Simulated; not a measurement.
# MnCo2Sb4, PBE0: a self-consistent calculation at fixed positions

Program: an electronic-structure code (development build), plane waves with its own PAW datasets. The cell is a known structure type with other elements put in, at an estimated volume. It was generated, and needn't be a real material.

## Input

Lengths are in Å, energies in eV and positions fractional. Keys for the starting density, mixing and convergence are left out.

```yaml
crystal:
  lattice:
    - [1.962884, 3.399811, 0.0]
    - [-1.962884, 3.399811, 0.0]
    - [0.0, -2.266541, 12.353138]
  atoms:
    - { symbol: Mn, position: [0.0, 0.0, 0.0] }
    - { symbol: Co, position: [0.4249, 0.4249, 0.2747] }
    - { symbol: Co, position: [0.5751, 0.5751, 0.7253] }
    - { symbol: Sb, position: [0.1333, 0.1333, 0.3999] }
    - { symbol: Sb, position: [0.8667, 0.8667, 0.6001] }
    - { symbol: Sb, position: [0.2944, 0.2944, 0.8832] }
    - { symbol: Sb, position: [0.7056, 0.7056, 0.1168] }
kpoints:
  mp_grid: { grid: [3, 3, 1], shift: [0, 0, 0] }
magnetization:
  spin_polarized: false
scf:
  occupations: { method: fermi_dirac }
hamiltonian:
  pseudopotentials: { kind: paw }
  xc: pbe0
basis:
  ecutwfc: 420
```

## Result

The hybrid ran on the mesh above. Its free energy and density were then corrected to a 5×5×2 mesh, by adding the change that a PBE run showed between the two meshes.

- Free energy: -40091.3808 eV per cell, -5727.3401 eV per atom (its zero depends on the PAW datasets)
- Valence electrons: 109
- k-points at the start of the run: 4
- Spin: not polarised

Electrons near each atom are the smooth valence density's integral over a sphere (radii in Å: Mn 1.40, Co 1.39, Sb 1.40). The spheres may overlap, only waves up to 11 Å⁻¹ are summed, and the values aren't ionic charges.

| Atom | Electrons |
|---|---|
| Mn 1 | 14.43 |
| Co 2 | 16.22 |
| Co 3 | 16.22 |
| Sb 4 | 12.92 |
| Sb 5 | 12.92 |
| Sb 6 | 13.06 |
| Sb 7 | 13.06 |

Long-wave Fourier components of the smooth valence density, as its integral over the cell times exp(-iG·r), in electrons:

| h k l | d, Å | Re | Im |
|---|---|---|---|
| 0 0 1 | 12.353 | 7.55 | 0.00 |
| 0 0 2 | 6.177 | -5.72 | 0.00 |
| 0 0 3 | 4.118 | 19.1 | 0.00 |
| 0 1 0 | 3.386 | -4.98 | 0.00 |
| 1 0 0 | 3.386 | -4.98 | 0.00 |
| 1 1 -1 | 3.386 | -5.00 | 0.00 |
| 0 1 -1 | 3.344 | 8.40 | 0.00 |
| 1 0 -1 | 3.344 | 8.40 | 0.00 |
| 1 1 0 | 3.344 | 8.37 | 0.00 |
| 1 1 -2 | 3.192 | -7.17 | 0.00 |
| 0 1 1 | 3.192 | -7.17 | 0.00 |
| 1 0 1 | 3.192 | -7.17 | 0.00 |
| 1 1 1 | 3.090 | 1.73 | 0.00 |
| 0 1 -2 | 3.090 | 1.81 | 0.00 |

This state isn't known to be the ground state.
